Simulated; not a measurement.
# Au12Nd, r2SCAN: a self-consistent calculation at fixed positions

Program: an electronic-structure code (development build), plane waves with its own PAW datasets. The cell is a known structure type with other elements put in, then strained and with its atoms displaced. It was generated, and needn't be a real material.

## Input

Lengths are in Å, energies in eV and positions fractional. Keys for the starting density, mixing and convergence are left out.

```yaml
crystal:
  lattice:
    - [-0.006255, -0.001674, 5.414824]
    - [4.809708, -4.827859, 2.703368]
    - [4.820014, 4.83191, -2.714412]
  atoms:
    - { symbol: Au, position: [0.456898, 0.794984, 0.771579] }
    - { symbol: Au, position: [0.253446, 0.239732, 0.754663] }
    - { symbol: Au, position: [0.511989, 0.223385, 0.221566] }
    - { symbol: Au, position: [0.749935, 0.782007, 0.229756] }
    - { symbol: Nd, position: [0.029287, 0.006967, 0.021078] }
    - { symbol: Au, position: [0.481819, 0.993711, 0.493821] }
    - { symbol: Au, position: [0.520247, 0.509544, 0.995226] }
    - { symbol: Au, position: [0.987561, 0.998759, 0.49579] }
    - { symbol: Au, position: [0.003822, 0.51143, 0.038979] }
    - { symbol: Au, position: [0.012773, 0.361646, 0.354756] }
    - { symbol: Au, position: [0.365206, 0.638582, 0.370712] }
    - { symbol: Au, position: [0.98804, 0.632334, 0.633525] }
    - { symbol: Au, position: [0.634154, 0.368349, 0.65023] }
kpoints:
  mp_grid: { grid: [4, 3, 3], shift: [0.0, 0.0, 0.0] }
magnetization:
  spin_polarized: false
scf:
  occupations: { method: gaussian, width: 0.0156 }
  lower_state_search: standard
hamiltonian:
  pseudopotentials: { kind: paw }
  xc: r2scan
basis:
  ecutwfc: 500
```

## Result

- Free energy: -165305.4164 eV per cell, -12715.8013 eV per atom (its zero depends on the PAW datasets)
- Energy extrapolated to zero smearing: -165305.4117 eV per cell
- Valence electrons: 242
- k-points at the start of the run: 19
- Spin: not polarised

Electrons near each atom are the smooth valence density's integral over a sphere (radii in Å: Au 1.40, Nd 1.40). The spheres may overlap, only waves up to 11 Å⁻¹ are summed, and the values aren't ionic charges.

| Atom | Electrons |
|---|---|
| Au 1 | 17.91 |
| Au 2 | 17.86 |
| Au 3 | 17.88 |
| Au 4 | 18.01 |
| Nd 5 | 11.36 |
| Au 6 | 17.97 |
| Au 7 | 17.99 |
| Au 8 | 18.05 |
| Au 9 | 18.06 |
| Au 10 | 17.91 |
| Au 11 | 17.87 |
| Au 12 | 17.83 |
| Au 13 | 17.84 |

Long-wave Fourier components of the smooth valence density, as its integral over the cell times exp(-iG·r), in electrons:

| h k l | d, Å | Re | Im |
|---|---|---|---|
| 0 0 1 | 6.822 | -24.7 | -5.43 |
| 0 1 0 | 6.816 | -21.5 | 1.86 |
| 0 1 -1 | 4.829 | -25.1 | 0.23 |
| 0 1 1 | 4.815 | -23.3 | -0.76 |
| 1 0 -1 | 4.724 | -18.4 | 9.53 |
| 1 1 -1 | 4.724 | -16.3 | -7.03 |
| 1 0 0 | 4.722 | -10.6 | -3.87 |
| 1 1 0 | 4.715 | -14.0 | -3.29 |
| 0 0 2 | 3.411 | -2.14 | -8.94 |
| 0 2 0 | 3.408 | 4.33 | 3.27 |
| 1 1 -2 | 3.379 | 6.44 | -12.4 |
| 1 0 -2 | 3.376 | 2.91 | 8.73 |
| 1 -1 0 | 3.376 | 4.21 | -2.44 |
| 1 -1 -1 | 3.374 | 4.28 | -3.44 |

This state isn't known to be the ground state.
